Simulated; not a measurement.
# Bi2Se4Sn, LDA: a self-consistent calculation at fixed positions

Program: an electronic-structure code (development build), plane waves with its own PAW datasets. The cell is a known structure type with other elements put in, at an estimated volume. It was generated, and needn't be a real material.

## Input

Lengths are in Å, energies in eV and positions fractional. Keys for the starting density, mixing and convergence are left out.

```yaml
crystal:
  lattice:
    - [0.0, 5.850268, 0.0]
    - [5.850268, 0.0, 0.0]
    - [2.925134, 2.925134, -5.851787]
  atoms:
    - { symbol: Bi, position: [0.5, 0.5, 0.0] }
    - { symbol: Bi, position: [0.25, 0.75, 0.5] }
    - { symbol: Se, position: [0.876, 0.3123, 0.7792] }
    - { symbol: Se, position: [0.6877, 0.6552, 0.2208] }
    - { symbol: Se, position: [0.3448, 0.9085, 0.7792] }
    - { symbol: Se, position: [0.0915, 0.124, 0.2208] }
    - { symbol: Sn, position: [0.75, 0.25, 0.5] }
kpoints:
  mp_grid: { grid: [4, 4, 3], shift: [0.0, 0.0, 0.5] }
magnetization:
  spin_polarized: false
scf:
  occupations: { method: cold, width: 0.0123 }
  lower_state_search: "off"
hamiltonian:
  pseudopotentials: { kind: paw }
  xc: lda
basis:
  ecutwfc: 420
```

## Result

- Free energy: -51583.5262 eV per cell, -7369.0752 eV per atom (its zero depends on the PAW datasets)
- Energy extrapolated to zero smearing: -51583.5261 eV per cell
- Valence electrons: 108
- k-points at the start of the run: 26
- Spin: not polarised

Electrons near each atom are the smooth valence density's integral over a sphere (radii in Å: Bi 1.40, Se 1.40, Sn 1.40). The spheres may overlap, only waves up to 11 Å⁻¹ are summed, and the values aren't ionic charges.

| Atom | Electrons |
|---|---|
| Bi 1 | 12.90 |
| Bi 2 | 12.80 |
| Se 3 | 15.06 |
| Se 4 | 15.06 |
| Se 5 | 15.06 |
| Se 6 | 15.06 |
| Sn 7 | 12.44 |

Long-wave Fourier components of the smooth valence density, as the integral over the cell of the density times exp(-iG·r), in electrons:

| h k l | d, Å | Re | Im |
|---|---|---|---|
| 0 0 1 | 5.852 | -1.31 | 0.00 |
| 0 1 0 | 5.233 | -3.22 | -3.13 |
| 0 1 1 | 5.233 | -3.22 | 3.13 |
| 1 0 0 | 5.233 | -3.22 | 3.13 |
| 1 0 1 | 5.233 | -3.22 | -3.13 |
| 1 1 1 | 4.137 | -8.63 | 0.00 |
| 1 -1 0 | 4.137 | -8.63 | 0.00 |
| 1 1 0 | 3.378 | 26.8 | -43.7 |
| 1 1 2 | 3.378 | 26.8 | 43.8 |
| 1 -1 1 | 3.378 | 26.8 | -43.7 |
| 1 -1 -1 | 3.378 | 26.8 | 43.7 |
| 0 1 2 | 3.246 | -12.9 | 3.86 |
| 0 1 -1 | 3.246 | -12.9 | -3.86 |
| 1 0 2 | 3.246 | -12.9 | -3.86 |

This state isn't known to be the ground state.
